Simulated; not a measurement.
# Ge4Zr2, PBE: a self-consistent calculation at fixed positions

Program: an electronic-structure code (development build), plane waves with its own PAW datasets. The cell matches entry 2310672 of the Crystallography Open Database, at 1.020 times its volume per atom.

## Input

Lengths are in Å, energies in eV and positions fractional. Keys for the starting density, mixing and convergence are left out.

```yaml
crystal:
  lattice:
    - [3.814542, 0.0, 0.0]
    - [1.907271, -7.537377, 0.0]
    - [0.0, 0.0, -3.785651]
  atoms:
    - { symbol: Ge, position: [0.75, 0.5, 0.75] }
    - { symbol: Ge, position: [0.25, 0.5, 0.25] }
    - { symbol: Zr, position: [0.106, 0.788, 0.75] }
    - { symbol: Zr, position: [0.894, 0.212, 0.25] }
    - { symbol: Ge, position: [0.441, 0.118, 0.75] }
    - { symbol: Ge, position: [0.559, 0.882, 0.25] }
kpoints:
  mp_grid: { grid: [5, 3, 5], shift: [0.0, 0.0, 0.5] }
magnetization:
  spin_polarized: false
scf:
  occupations: { method: methfessel_paxton, width: 0.0196 }
  lower_state_search: "off"
hamiltonian:
  pseudopotentials: { kind: paw }
  xc: pbe
basis:
  ecutwfc: 420
```

## Result

- Free energy: -25551.2029 eV per cell, -4258.5338 eV per atom (its zero depends on the PAW datasets)
- Energy extrapolated to zero smearing: -25551.2030 eV per cell
- Valence electrons: 80
- k-points at the start of the run: 24
- Spin: not polarised

Electrons near each atom are the smooth valence density's integral over a sphere (radii in Å: Ge 1.40, Zr 1.40). The spheres may overlap, only waves up to 11 Å⁻¹ are summed, and the values aren't ionic charges.

| Atom | Electrons |
|---|---|
| Ge 1 | 13.06 |
| Ge 2 | 13.06 |
| Zr 3 | 10.13 |
| Zr 4 | 10.13 |
| Ge 5 | 13.16 |
| Ge 6 | 13.16 |

Long-wave Fourier components of the smooth valence density, as its integral over the cell times exp(-iG·r), in electrons:

| h k l | d, Å | Re | Im |
|---|---|---|---|
| 0 1 0 | 7.537 | -1.88 | 0.00 |
| 0 2 0 | 3.769 | 10.3 | 0.00 |
| 1 0 0 | 3.698 | -8.51 | 0.00 |
| 1 1 0 | 3.698 | -8.51 | 0.00 |
| 0 1 1 | 3.383 | 0.88 | 0.00 |
| 0 1 -1 | 3.383 | -0.88 | 0.00 |
| 1 2 0 | 3.038 | -13.6 | 0.00 |
| 1 -1 0 | 3.038 | -13.6 | 0.00 |
| 0 2 1 | 2.671 | 13.4 | 0.00 |
| 0 2 -1 | 2.671 | -13.4 | 0.00 |
| 1 0 1 | 2.645 | -5.25 | 0.00 |
| 1 0 -1 | 2.645 | 5.25 | 0.00 |
| 1 1 1 | 2.645 | 5.25 | 0.00 |
| 1 1 -1 | 2.645 | -5.25 | 0.00 |

This state isn't known to be the ground state.
